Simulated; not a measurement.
# HfAgCs2Cl6, a composed functional: a self-consistent calculation at fixed positions

Program: an electronic-structure code (development build), plane waves with its own PAW datasets. The cell is a known structure type with other elements put in, at an estimated volume. It was generated, and needn't be a real material.

## Input

Lengths are in Å, energies in eV and positions fractional. Keys for the starting density, mixing and convergence are left out.

```yaml
crystal:
  lattice:
    - [0.0, 5.366126, 5.366126]
    - [5.366126, 0.0, 5.366126]
    - [5.366126, 5.366126, 0.0]
  atoms:
    - { symbol: Hf, position: [0.0, 0.0, 0.0] }
    - { symbol: Ag, position: [0.5, 0.5, 0.5] }
    - { symbol: Cs, position: [0.75, 0.75, 0.75] }
    - { symbol: Cs, position: [0.25, 0.25, 0.25] }
    - { symbol: Cl, position: [0.7522, 0.7522, 0.2478] }
    - { symbol: Cl, position: [0.2478, 0.2478, 0.7522] }
    - { symbol: Cl, position: [0.2478, 0.7522, 0.7522] }
    - { symbol: Cl, position: [0.7522, 0.2478, 0.2478] }
    - { symbol: Cl, position: [0.7522, 0.2478, 0.7522] }
    - { symbol: Cl, position: [0.2478, 0.7522, 0.2478] }
kpoints:
  mp_grid: { grid: [2, 2, 2], shift: [0, 0, 0] }
magnetization:
  spin_polarized: false
scf:
  occupations: { method: fermi_dirac }
hamiltonian:
  pseudopotentials: { kind: paw }
  xc: { exchange: pbe, correlation: pbe, exx: { coeff: 0.405 } }
basis:
  ecutwfc: 420
```

## Result

The hybrid ran on the mesh above. Its free energy and density were then corrected to a 3×3×3 mesh, by adding the change that a PBE run showed between the two meshes.

- Free energy: -41168.3998 eV per cell, -4116.8400 eV per atom (its zero depends on the PAW datasets)
- Valence electrons: 105
- k-points at the start of the run: 3
- Spin: not polarised

Electrons near each atom are the smooth valence density's integral over a sphere (radii in Å: Hf 1.40, Ag 1.40, Cs 1.40, Cl 1.28). The spheres may overlap, only waves up to 11 Å⁻¹ are summed, and the values aren't ionic charges.

| Atom | Electrons |
|---|---|
| Hf 1 | 23.54 |
| Ag 2 | 17.90 |
| Cs 3 | 6.67 |
| Cs 4 | 6.67 |
| Cl 5 | 6.24 |
| Cl 6 | 6.24 |
| Cl 7 | 6.24 |
| Cl 8 | 6.24 |
| Cl 9 | 6.24 |
| Cl 10 | 6.24 |

Long-wave Fourier components of the smooth valence density, as its integral over the cell times exp(-iG·r), in electrons:

| h k l | d, Å | Re | Im |
|---|---|---|---|
| 0 0 1 | 6.196 | 6.45 | 0.00 |
| 0 1 0 | 6.196 | 6.45 | 0.00 |
| 1 0 0 | 6.196 | 6.45 | 0.00 |
| 1 1 1 | 6.196 | 6.45 | 0.00 |
| 0 1 1 | 5.366 | 37.9 | 0.00 |
| 1 0 1 | 5.366 | 37.9 | 0.00 |
| 1 1 0 | 5.366 | 37.9 | 0.00 |
| 0 1 -1 | 3.794 | 33.5 | 0.00 |
| 1 0 -1 | 3.794 | 33.5 | 0.00 |
| 1 1 2 | 3.794 | 33.5 | 0.00 |
| 1 -1 0 | 3.794 | 33.5 | 0.00 |
| 1 2 1 | 3.794 | 33.5 | 0.00 |
| 2 1 1 | 3.794 | 33.5 | 0.00 |
| 0 1 2 | 3.236 | 4.55 | 0.00 |

This state isn't known to be the ground state.
